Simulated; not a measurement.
# IrCl2, PBE: a self-consistent calculation at fixed positions

Program: an electronic-structure code (development build), plane waves with its own PAW datasets. The cell is a known structure type with other elements put in, then strained and with its atoms displaced. It was generated, and needn't be a real material.

## Input

Lengths are in Å, energies in eV and positions fractional. Keys for the starting density, mixing and convergence are left out.

```yaml
crystal:
  lattice:
    - [3.549522, 0.022941, 0.021612]
    - [-1.754894, 3.134303, -0.006681]
    - [0.022002, -2.089411, 5.674813]
  atoms:
    - { symbol: Ir, position: [0.001979, 0.986218, 0.992747] }
    - { symbol: Cl, position: [0.249773, 0.51295, 0.753739] }
    - { symbol: Cl, position: [0.751748, 0.489727, 0.23781] }
kpoints:
  mp_grid: { grid: [6, 6, 3], shift: [0.0, 0.5, 0.5] }
magnetization:
  spin_polarized: false
scf:
  occupations: { method: gaussian, width: 0.1231 }
  lower_state_search: "off"
hamiltonian:
  pseudopotentials: { kind: paw }
  xc: pbe
basis:
  ecutwfc: 420
```

## Result

- Free energy: -14093.7021 eV per cell, -4697.9007 eV per atom (its zero depends on the PAW datasets)
- Energy extrapolated to zero smearing: -14093.6831 eV per cell
- Valence electrons: 31
- k-points at the start of the run: 54
- Spin: not polarised

Electrons near each atom are the smooth valence density's integral over a sphere (radii in Å: Ir 1.40, Cl 1.28). The spheres may overlap, only waves up to 11 Å⁻¹ are summed, and the values aren't ionic charges.

| Atom | Electrons |
|---|---|
| Ir 1 | 15.83 |
| Cl 2 | 6.26 |
| Cl 3 | 6.24 |

Long-wave Fourier components of the smooth valence density, as its integral over the cell times exp(-iG·r), in electrons:

| h k l | d, Å | Re | Im |
|---|---|---|---|
| 0 0 1 | 5.677 | 15.0 | 0.67 |
| 0 1 -1 | 3.092 | 10.4 | 0.41 |
| 1 0 0 | 3.064 | 10.2 | -0.12 |
| 1 -1 0 | 3.021 | 9.41 | -0.99 |
| 0 1 0 | 2.953 | 3.05 | 0.92 |
| 1 0 -1 | 2.909 | 3.07 | -0.36 |
| 1 -1 1 | 2.900 | 3.05 | -0.72 |
| 0 0 2 | 2.839 | 3.12 | 0.53 |
| 0 1 -2 | 2.527 | 13.3 | -0.35 |
| 1 0 1 | 2.525 | 13.3 | 0.39 |
| 1 -1 -1 | 2.482 | 12.9 | -1.29 |
| 0 1 1 | 2.314 | 6.71 | 0.97 |
| 1 -1 2 | 2.293 | 7.11 | -0.07 |
| 1 0 -2 | 2.282 | 6.67 | -0.72 |

This state isn't known to be the ground state.
